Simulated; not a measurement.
# Cl8Sr2, BLYP: a self-consistent calculation at fixed positions

Program: an electronic-structure code (development build), plane waves with its own PAW datasets. The cell is a known structure type with other elements put in, at an estimated volume. It was generated, and needn't be a real material.

## Input

Lengths are in Å, energies in eV and positions fractional. Keys for the starting density, mixing and convergence are left out.

```yaml
crystal:
  lattice:
    - [4.606082, 0.0, 0.0]
    - [2.303041, -8.663772, 0.0]
    - [0.0, 0.0, -7.042132]
  atoms:
    - { symbol: Cl, position: [0.19586, 0.60828, 0.95534] }
    - { symbol: Cl, position: [0.80414, 0.39172, 0.45534] }
    - { symbol: Cl, position: [0.80414, 0.39172, 0.04466] }
    - { symbol: Cl, position: [0.19586, 0.60828, 0.54466] }
    - { symbol: Cl, position: [0.5902, 0.8196, 0.75] }
    - { symbol: Cl, position: [0.4098, 0.1804, 0.25] }
    - { symbol: Cl, position: [0.0, 0.0, 0.0] }
    - { symbol: Cl, position: [0.0, 0.0, 0.5] }
    - { symbol: Sr, position: [0.38816, 0.22368, 0.75] }
    - { symbol: Sr, position: [0.61184, 0.77632, 0.25] }
kpoints:
  mp_grid: { grid: [4, 2, 3], shift: [0.5, 0.0, 0.5] }
magnetization:
  spin_polarized: false
scf:
  occupations: { method: fermi_dirac, width: 0.0166 }
  lower_state_search: "off"
hamiltonian:
  pseudopotentials: { kind: paw }
  xc: blyp
basis:
  ecutwfc: 420
```

## Result

- Free energy: -15799.5685 eV per cell, -1579.9568 eV per atom (its zero depends on the PAW datasets)
- Energy extrapolated to zero smearing: -15799.5540 eV per cell
- Valence electrons: 76
- k-points at the start of the run: 8
- Spin: not polarised

Electrons near each atom are the smooth valence density's integral over a sphere (radii in Å: Cl 1.28, Sr 1.40). The spheres may overlap, only waves up to 11 Å⁻¹ are summed, and the values aren't ionic charges.

| Atom | Electrons |
|---|---|
| Cl 1 | 6.03 |
| Cl 2 | 6.03 |
| Cl 3 | 6.03 |
| Cl 4 | 6.03 |
| Cl 5 | 6.00 |
| Cl 6 | 6.00 |
| Cl 7 | 6.09 |
| Cl 8 | 6.09 |
| Sr 9 | 7.83 |
| Sr 10 | 7.83 |

Long-wave Fourier components of the smooth valence density, as its integral over the cell times exp(-iG·r), in electrons:

| h k l | d, Å | Re | Im |
|---|---|---|---|
| 0 1 0 | 8.664 | 1.19 | 0.00 |
| 0 1 1 | 5.465 | -0.12 | 0.00 |
| 0 1 -1 | 5.465 | 0.12 | 0.00 |
| 1 0 0 | 4.452 | -1.24 | 0.00 |
| 1 1 0 | 4.452 | -1.24 | 0.00 |
| 0 2 0 | 4.332 | -3.93 | 0.00 |
| 1 0 1 | 3.763 | 7.11 | 0.00 |
| 1 0 -1 | 3.763 | -7.11 | 0.00 |
| 1 1 1 | 3.763 | -7.10 | 0.00 |
| 1 1 -1 | 3.763 | 7.10 | 0.00 |
| 0 2 1 | 3.690 | 1.56 | 0.00 |
| 0 2 -1 | 3.690 | -1.56 | 0.00 |
| 1 2 0 | 3.601 | 0.68 | 0.00 |
| 1 -1 0 | 3.601 | 0.69 | 0.00 |

This state isn't known to be the ground state.
